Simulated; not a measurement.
# Ca4Bi2, PBE: a self-consistent calculation at fixed positions

Program: an electronic-structure code (development build), plane waves with its own PAW datasets. The cell is strained, with displaced atoms. It was generated, and needn't be a real material.

## Input

Lengths are in Å, energies in eV and positions fractional. Keys for the starting density, mixing and convergence are left out.

```yaml
crystal:
  lattice:
    - [-0.012225, 4.736588, 0.011337]
    - [4.759839, -0.012225, -0.015538]
    - [2.401031, 2.342317, -8.379563]
  atoms:
    - { symbol: Ca, position: [0.50262, 0.972983, 0.998437] }
    - { symbol: Ca, position: [0.971629, 0.508766, 0.998545] }
    - { symbol: Ca, position: [0.332294, 0.343345, 0.344224] }
    - { symbol: Ca, position: [0.663546, 0.657748, 0.673017] }
    - { symbol: Bi, position: [0.153284, 0.129985, 0.723543] }
    - { symbol: Bi, position: [0.844478, 0.851534, 0.280779] }
kpoints:
  mp_grid: { grid: [4, 4, 2], shift: [0.5, 0.0, 0.0] }
magnetization:
  spin_polarized: false
scf:
  occupations: { method: methfessel_paxton, width: 0.2244 }
  lower_state_search: "off"
hamiltonian:
  pseudopotentials: { kind: paw }
  xc: pbe
basis:
  ecutwfc: 420
```

## Result

- Free energy: -32064.9009 eV per cell, -5344.1501 eV per atom (its zero depends on the PAW datasets)
- Energy extrapolated to zero smearing: -32064.9034 eV per cell
- Valence electrons: 70
- k-points at the start of the run: 16
- Spin: not polarised

Electrons near each atom are the smooth valence density's integral over a sphere (radii in Å: Ca 1.40, Bi 1.40). The spheres may overlap, only waves up to 11 Å⁻¹ are summed, and the values aren't ionic charges.

| Atom | Electrons |
|---|---|
| Ca 1 | 8.49 |
| Ca 2 | 8.49 |
| Ca 3 | 8.39 |
| Ca 4 | 8.39 |
| Bi 5 | 13.03 |
| Bi 6 | 13.01 |

Long-wave Fourier components of the smooth valence density, as its integral over the cell times exp(-iG·r), in electrons:

| h k l | d, Å | Re | Im |
|---|---|---|---|
| 0 0 1 | 8.377 | 4.00 | 0.73 |
| 0 1 1 | 4.586 | 7.75 | 2.66 |
| 0 1 0 | 4.571 | 6.03 | 2.52 |
| 1 0 0 | 4.564 | 4.97 | 1.41 |
| 1 0 1 | 4.552 | 8.57 | 1.59 |
| 0 0 2 | 4.189 | -12.4 | 1.55 |
| 0 1 2 | 3.634 | -4.17 | -0.53 |
| 1 0 -1 | 3.621 | -4.85 | 1.74 |
| 0 1 -1 | 3.611 | -3.95 | 0.89 |
| 1 0 2 | 3.604 | -3.09 | 0.29 |
| 1 -1 0 | 3.366 | 18.1 | -0.99 |
| 1 1 1 | 3.349 | 17.8 | -1.38 |
| 1 -1 -1 | 3.132 | -22.1 | -0.46 |
| 1 -1 1 | 3.115 | -17.9 | -0.07 |

This state isn't known to be the ground state.
